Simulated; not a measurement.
# Hf4Ge8, PBE: a self-consistent calculation at fixed positions

Program: an electronic-structure code (development build), plane waves with its own PAW datasets. The cell is strained, with displaced atoms. It was generated, and needn't be a real material.

## Input

Lengths are in Å, energies in eV and positions fractional. Keys for the starting density, mixing and convergence are left out.

```yaml
crystal:
  lattice:
    - [3.881824, 0.002496, -0.023109]
    - [1.936005, -7.40266, 0.043292]
    - [0.045786, 0.055267, -7.343987]
  atoms:
    - { symbol: Hf, position: [0.102589, 0.791004, 0.375582] }
    - { symbol: Hf, position: [0.0918, 0.78624, 0.880833] }
    - { symbol: Hf, position: [0.891132, 0.21371, 0.117318] }
    - { symbol: Hf, position: [0.885351, 0.205321, 0.617041] }
    - { symbol: Ge, position: [0.759798, 0.505775, 0.374682] }
    - { symbol: Ge, position: [0.752682, 0.508572, 0.869121] }
    - { symbol: Ge, position: [0.240158, 0.500857, 0.126264] }
    - { symbol: Ge, position: [0.243155, 0.50591, 0.625126] }
    - { symbol: Ge, position: [0.456462, 0.107274, 0.371583] }
    - { symbol: Ge, position: [0.454986, 0.124641, 0.877141] }
    - { symbol: Ge, position: [0.554236, 0.886735, 0.126919] }
    - { symbol: Ge, position: [0.561366, 0.876998, 0.618035] }
kpoints:
  mp_grid: { grid: [5, 3, 3], shift: [0.0, 0.0, 0.5] }
magnetization:
  spin_polarized: false
scf:
  occupations: { method: fermi_dirac }
  lower_state_search: "off"
hamiltonian:
  pseudopotentials: { kind: paw }
  xc: pbe
basis:
  ecutwfc: 420
```

## Result

- Free energy: -97250.4178 eV per cell, -8104.2015 eV per atom (its zero depends on the PAW datasets)
- Energy extrapolated to zero smearing: -97250.3481 eV per cell
- Valence electrons: 216
- k-points at the start of the run: 23
- Spin: not polarised

Electrons near each atom are the smooth valence density's integral over a sphere (radii in Å: Hf 1.40, Ge 1.40). The spheres may overlap, only waves up to 11 Å⁻¹ are summed, and the values aren't ionic charges.

| Atom | Electrons |
|---|---|
| Hf 1 | 24.12 |
| Hf 2 | 24.06 |
| Hf 3 | 24.06 |
| Hf 4 | 24.00 |
| Ge 5 | 13.13 |
| Ge 6 | 13.13 |
| Ge 7 | 13.12 |
| Ge 8 | 13.13 |
| Ge 9 | 13.27 |
| Ge 10 | 13.21 |
| Ge 11 | 13.27 |
| Ge 12 | 13.23 |

Long-wave Fourier components of the smooth valence density, as its integral over the cell times exp(-iG·r), in electrons:

| h k l | d, Å | Re | Im |
|---|---|---|---|
| 0 1 0 | 7.403 | 10.1 | 2.16 |
| 0 0 1 | 7.343 | -0.05 | -1.20 |
| 0 1 -1 | 5.253 | -1.42 | 0.26 |
| 0 1 1 | 5.175 | -1.02 | -2.91 |
| 1 0 0 | 3.756 | 23.4 | 4.63 |
| 1 1 0 | 3.754 | 19.9 | 4.72 |
| 0 2 0 | 3.702 | -21.8 | -3.50 |
| 0 0 2 | 3.671 | 4.94 | 0.18 |
| 1 0 1 | 3.365 | -0.75 | -0.52 |
| 1 1 1 | 3.353 | -2.89 | 2.44 |
| 1 1 -1 | 3.332 | 0.86 | 0.48 |
| 0 2 -1 | 3.325 | -5.46 | 1.73 |
| 1 0 -1 | 3.323 | 2.78 | -0.77 |
| 0 1 -2 | 3.309 | 47.0 | -1.40 |

This state isn't known to be the ground state.
